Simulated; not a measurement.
# K4Zn4Sb4, r2SCAN: a self-consistent calculation at fixed positions

Program: an electronic-structure code (development build), plane waves with its own PAW datasets. The cell is strained, with displaced atoms. It was generated, and needn't be a real material.

## Input

Lengths are in Å, energies in eV and positions fractional. Keys for the starting density, mixing and convergence are left out.

```yaml
crystal:
  lattice:
    - [7.019857, 3.815483, 0.110011]
    - [-2.357364, 3.845641, 0.042626]
    - [0.077923, 0.158825, 10.591877]
  atoms:
    - { symbol: K, position: [0.005747, 0.976846, 0.004909] }
    - { symbol: K, position: [0.496914, 0.507013, 0.00405] }
    - { symbol: K, position: [0.999342, 0.007383, 0.50066] }
    - { symbol: K, position: [0.503791, 0.505144, 0.49608] }
    - { symbol: Zn, position: [0.166782, 0.511722, 0.757992] }
    - { symbol: Zn, position: [0.669772, 0.003238, 0.75287] }
    - { symbol: Zn, position: [0.331833, 0.998721, 0.246995] }
    - { symbol: Zn, position: [0.833163, 0.501562, 0.252578] }
    - { symbol: Sb, position: [0.161344, 0.501223, 0.250025] }
    - { symbol: Sb, position: [0.665126, 0.994174, 0.242381] }
    - { symbol: Sb, position: [0.321115, 0.000499, 0.754211] }
    - { symbol: Sb, position: [0.830951, 0.494827, 0.755062] }
kpoints:
  mp_grid: { grid: [3, 4, 2], shift: [0.0, 0.0, 0.5] }
magnetization:
  spin_polarized: false
scf:
  occupations: { method: gaussian, width: 0.0153 }
  lower_state_search: "off"
hamiltonian:
  pseudopotentials: { kind: paw }
  xc: r2scan
basis:
  ecutwfc: 500
```

## Result

- Free energy: -45474.9321 eV per cell, -3789.5777 eV per atom (its zero depends on the PAW datasets)
- Energy extrapolated to zero smearing: -45474.9321 eV per cell
- Valence electrons: 144
- k-points at the start of the run: 12
- Spin: not polarised

Electrons near each atom are the smooth valence density's integral over a sphere (radii in Å: K 1.40, Zn 1.40, Sb 1.40). The spheres may overlap, only waves up to 11 Å⁻¹ are summed, and the values aren't ionic charges.

| Atom | Electrons |
|---|---|
| K 1 | 7.84 |
| K 2 | 7.84 |
| K 3 | 7.84 |
| K 4 | 7.84 |
| Zn 5 | 11.25 |
| Zn 6 | 11.19 |
| Zn 7 | 11.20 |
| Zn 8 | 11.22 |
| Sb 9 | 13.24 |
| Sb 10 | 13.23 |
| Sb 11 | 13.22 |
| Sb 12 | 13.23 |

Long-wave Fourier components of the smooth valence density, as the integral over the cell of the density times exp(-iG·r), in electrons:

| h k l | d, Å | Re | Im |
|---|---|---|---|
| 0 0 1 | 10.587 | 2.35 | -0.63 |
| 1 0 0 | 7.976 | 1.31 | -0.39 |
| 1 0 1 | 6.460 | 0.07 | 0.06 |
| 1 0 -1 | 6.286 | -0.66 | -1.37 |
| 0 0 2 | 5.294 | -63.3 | 1.13 |
| 0 1 0 | 4.504 | -0.04 | 1.97 |
| 1 0 2 | 4.470 | -0.31 | 0.83 |
| 1 0 -2 | 4.354 | -1.86 | -0.89 |
| 0 1 1 | 4.174 | 1.05 | 1.54 |
| 0 1 -1 | 4.115 | -0.14 | 1.11 |
| 1 -1 0 | 4.013 | -16.5 | -1.20 |
| 2 0 0 | 3.988 | -17.7 | -1.94 |
| 1 1 0 | 3.837 | -14.6 | -0.63 |
| 2 0 1 | 3.768 | -4.80 | -3.45 |

This state isn't known to be the ground state.
